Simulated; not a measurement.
# CrNdO3, PBE +U: a self-consistent calculation at fixed positions

Program: an electronic-structure code (development build), plane waves with its own PAW datasets. The cell is a known structure type with other elements put in, at an estimated volume. It was generated, and needn't be a real material.

## Input

Lengths are in Å, energies in eV and positions fractional. Keys for the starting density, mixing and convergence are left out.

```yaml
crystal:
  lattice:
    - [3.97317832, 0.0, 0.0]
    - [0.0, 3.97317832, 0.0]
    - [0.0, 0.0, 3.97317832]
  atoms:
    - { symbol: Cr, position: [0.0, 0.0, 0.0], spin: 3.0 }
    - { symbol: Nd, position: [0.5, 0.5, 0.5], spin: -3.0 }
    - { symbol: O, position: [0.5, 0.5, 0.0] }
    - { symbol: O, position: [0.0, 0.5, 0.5] }
    - { symbol: O, position: [0.5, 0.0, 0.5] }
kpoints:
  mp_grid: { grid: [5, 5, 5], shift: [0.0, 0.0, 0.0] }
magnetization:
  spin_polarized: true
scf:
  occupations: { method: fermi_dirac, width: 0.0118 }
hamiltonian:
  pseudopotentials: { kind: paw }
  xc: pbe
  hubbard:
    projectors: all-electron-ortho-atomic
    sites:
      - { species: Cr, l: d, u_eff: 5.19 }
      - { species: Nd, l: f, u_eff: 5.75 }
      - { species: O, l: p, u_eff: 0.0 }
    v: [{ species: [Cr, O], l: [d, p], v: 1.0, r_cut: 3.371 }]
basis:
  ecutwfc: 420
```

## Result

- Free energy: -12404.5449 eV per cell, -2480.9090 eV per atom (its zero depends on the PAW datasets)
- Energy extrapolated to zero smearing: -12404.5445 eV per cell
- Valence electrons: 46
- k-points at the start of the run: 63 (the crystal's symmetry wasn't imposed)
- Spin: collinear
- Total spin moment of the cell: about 2.0 μB

Electrons near each atom are the smooth valence density's integral over a sphere (radii in Å: Cr 1.40, Nd 1.40, O 0.95). The spheres may overlap, only waves up to 11 Å⁻¹ are summed, and the values aren't ionic charges. The spin moments are the program's own, from other spheres that don't overlap.

| Atom | Electrons | Spin moment, μB |
|---|---|---|
| Cr 1 | 12.61 | 4.14 |
| Nd 2 | 12.93 | -2.12 |
| O 3 | 5.81 | -0.03 |
| O 4 | 5.81 | -0.03 |
| O 5 | 5.80 | -0.14 |

Long-wave Fourier components of the smooth valence density, as the integral over the cell of the density times exp(-iG·r), in electrons:

| h k l | d, Å | Re | Im |
|---|---|---|---|
| 0 0 1 | 3.973 | -3.05 | 0.00 |
| 0 1 0 | 3.973 | -3.12 | 0.00 |
| 1 0 0 | 3.973 | -3.05 | 0.00 |
| 0 1 1 | 2.809 | 10.6 | 0.00 |
| 0 1 -1 | 2.809 | 10.7 | 0.00 |
| 1 0 1 | 2.809 | 10.7 | 0.00 |
| 1 0 -1 | 2.809 | 10.7 | 0.00 |
| 1 1 0 | 2.809 | 10.6 | 0.00 |
| 1 -1 0 | 2.809 | 10.7 | 0.00 |
| 1 1 1 | 2.294 | 14.4 | 0.00 |
| 1 1 -1 | 2.294 | 14.4 | 0.00 |
| 1 -1 1 | 2.294 | 14.3 | 0.00 |
| 1 -1 -1 | 2.294 | 14.4 | 0.00 |
| 0 0 2 | 1.987 | 18.9 | 0.00 |

This state isn't known to be the ground state. An open f shell has many self-consistent states, and a run often ends in a higher one.
